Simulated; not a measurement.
# Sr2H2Br2, LC-ωPBE: a self-consistent calculation at fixed positions

Program: an electronic-structure code (development build), plane waves with its own PAW datasets. The cell is strained, with displaced atoms. It was generated, and needn't be a real material.

## Input

Lengths are in Å, energies in eV and positions fractional. Keys for the starting density, mixing and convergence are left out.

```yaml
crystal:
  lattice:
    - [4.241114, -0.026915, -0.014011]
    - [-0.026915, 4.218181, 0.011866]
    - [-0.02401, 0.020334, 7.262346]
  atoms:
    - { symbol: Sr, position: [0.991749, 0.516255, 0.15232] }
    - { symbol: Sr, position: [0.490045, 0.991042, 0.835153] }
    - { symbol: H, position: [0.986739, 0.010526, 0.008057] }
    - { symbol: H, position: [0.500659, 0.506497, 0.012975] }
    - { symbol: Br, position: [0.994965, 0.524892, 0.692473] }
    - { symbol: Br, position: [0.481922, 0.983326, 0.304912] }
kpoints:
  mp_grid: { grid: [3, 3, 2], shift: [0, 0, 0] }
magnetization:
  spin_polarized: false
scf:
  occupations: { method: fermi_dirac, width: 0.0864 }
hamiltonian:
  pseudopotentials: { kind: paw }
  xc: lc_wpbe
basis:
  ecutwfc: 420
```

## Result

The hybrid ran on the mesh above. Its free energy and density were then corrected to a 4×4×3 mesh, by adding the change that a PBE run showed between the two meshes.

- Free energy: -12698.7210 eV per cell, -2116.4535 eV per atom (its zero depends on the PAW datasets)
- Valence electrons: 36
- k-points at the start of the run: 10
- Spin: not polarised

Electrons near each atom are the smooth valence density's integral over a sphere (radii in Å: Sr 1.40, H 0.66, Br 1.40). The spheres may overlap, only waves up to 11 Å⁻¹ are summed, and the values aren't ionic charges.

| Atom | Electrons |
|---|---|
| Sr 1 | 8.02 |
| Sr 2 | 7.98 |
| H 3 | 0.69 |
| H 4 | 0.69 |
| Br 5 | 6.18 |
| Br 6 | 6.17 |

Long-wave Fourier components of the smooth valence density, as the integral over the cell of the density times exp(-iG·r), in electrons:

| h k l | d, Å | Re | Im |
|---|---|---|---|
| 0 0 1 | 7.262 | 6.97 | 0.15 |
| 1 0 0 | 4.241 | 0.03 | -0.36 |
| 0 1 0 | 4.218 | 0.05 | 2.20 |
| 1 0 -1 | 3.673 | 0.32 | 2.20 |
| 0 1 1 | 3.656 | -0.32 | 2.22 |
| 1 0 1 | 3.652 | 0.33 | -1.84 |
| 0 1 -1 | 3.639 | -0.34 | -2.01 |
| 0 0 2 | 3.631 | -8.59 | -0.68 |
| 1 -1 0 | 3.010 | -13.3 | -1.15 |
| 1 1 0 | 2.972 | -13.0 | -0.59 |
| 1 -1 -1 | 2.789 | -1.21 | 0.19 |
| 1 -1 1 | 2.772 | -1.37 | -0.33 |
| 1 0 -2 | 2.767 | -0.04 | 11.1 |
| 0 1 2 | 2.759 | -0.37 | 9.98 |

This state isn't known to be the ground state.
